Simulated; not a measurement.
# SbMn3, a composed functional: a self-consistent calculation at fixed positions

Program: an electronic-structure code (development build), plane waves with its own PAW datasets. The cell is a crystal's, with a point defect. It was generated, and needn't be a real material.

## Input

Lengths are in Å, energies in eV and positions fractional. Keys for the starting density, mixing and convergence are left out.

```yaml
crystal:
  lattice:
    - [4.085711, 0.016234, 0.000967]
    - [0.016234, 3.938086, 0.002609]
    - [0.000967, 0.002609, 4.052494]
  atoms:
    - { symbol: Sb, position: [0.031931, 0.007331, 0.95662] }
    - { symbol: Mn, position: [0.023945, 0.478169, 0.472451] }
    - { symbol: Mn, position: [0.468999, 0.003907, 0.492727] }
    - { symbol: Mn, position: [0.504193, 0.524878, 0.973882] }
kpoints:
  mp_grid: { grid: [5, 5, 5], shift: [0.5, 0.0, 0.0] }
magnetization:
  spin_polarized: false
scf:
  occupations: { method: fermi_dirac }
  lower_state_search: "off"
hamiltonian:
  pseudopotentials: { kind: paw }
  xc: { exchange: { rpbe: 0.29, b88: 0.71 }, correlation: pbe }
basis:
  ecutwfc: 420
```

## Result

- Free energy: -18213.6875 eV per cell, -4553.4219 eV per atom (its zero depends on the PAW datasets)
- Energy extrapolated to zero smearing: -18213.4630 eV per cell
- Valence electrons: 60
- k-points at the start of the run: 63
- Spin: not polarised

Electrons near each atom are the smooth valence density's integral over a sphere (radii in Å: Sb 1.40, Mn 1.40). The spheres may overlap, only waves up to 11 Å⁻¹ are summed, and the values aren't ionic charges.

| Atom | Electrons |
|---|---|
| Sb 1 | 13.24 |
| Mn 2 | 14.36 |
| Mn 3 | 14.39 |
| Mn 4 | 14.33 |

Long-wave Fourier components of the smooth valence density, as its integral over the cell times exp(-iG·r), in electrons:

| h k l | d, Å | Re | Im |
|---|---|---|---|
| 1 0 0 | 4.086 | -1.37 | -6.07 |
| 0 0 1 | 4.053 | -1.63 | 2.28 |
| 0 1 0 | 3.938 | -1.05 | -0.56 |
| 1 0 1 | 2.878 | -1.75 | 1.44 |
| 1 0 -1 | 2.877 | -1.90 | 2.79 |
| 1 1 0 | 2.847 | -1.83 | -5.52 |
| 0 1 1 | 2.826 | -2.25 | 4.71 |
| 1 -1 0 | 2.824 | -1.08 | 0.69 |
| 0 1 -1 | 2.822 | -1.45 | 0.88 |
| 1 1 1 | 2.331 | 32.5 | 3.26 |
| 1 1 -1 | 2.328 | 31.1 | -6.85 |
| 1 -1 -1 | 2.318 | 30.9 | -5.45 |
| 1 -1 1 | 2.316 | 31.8 | 4.57 |
| 2 0 0 | 2.043 | 27.4 | -2.11 |

This state isn't known to be the ground state.
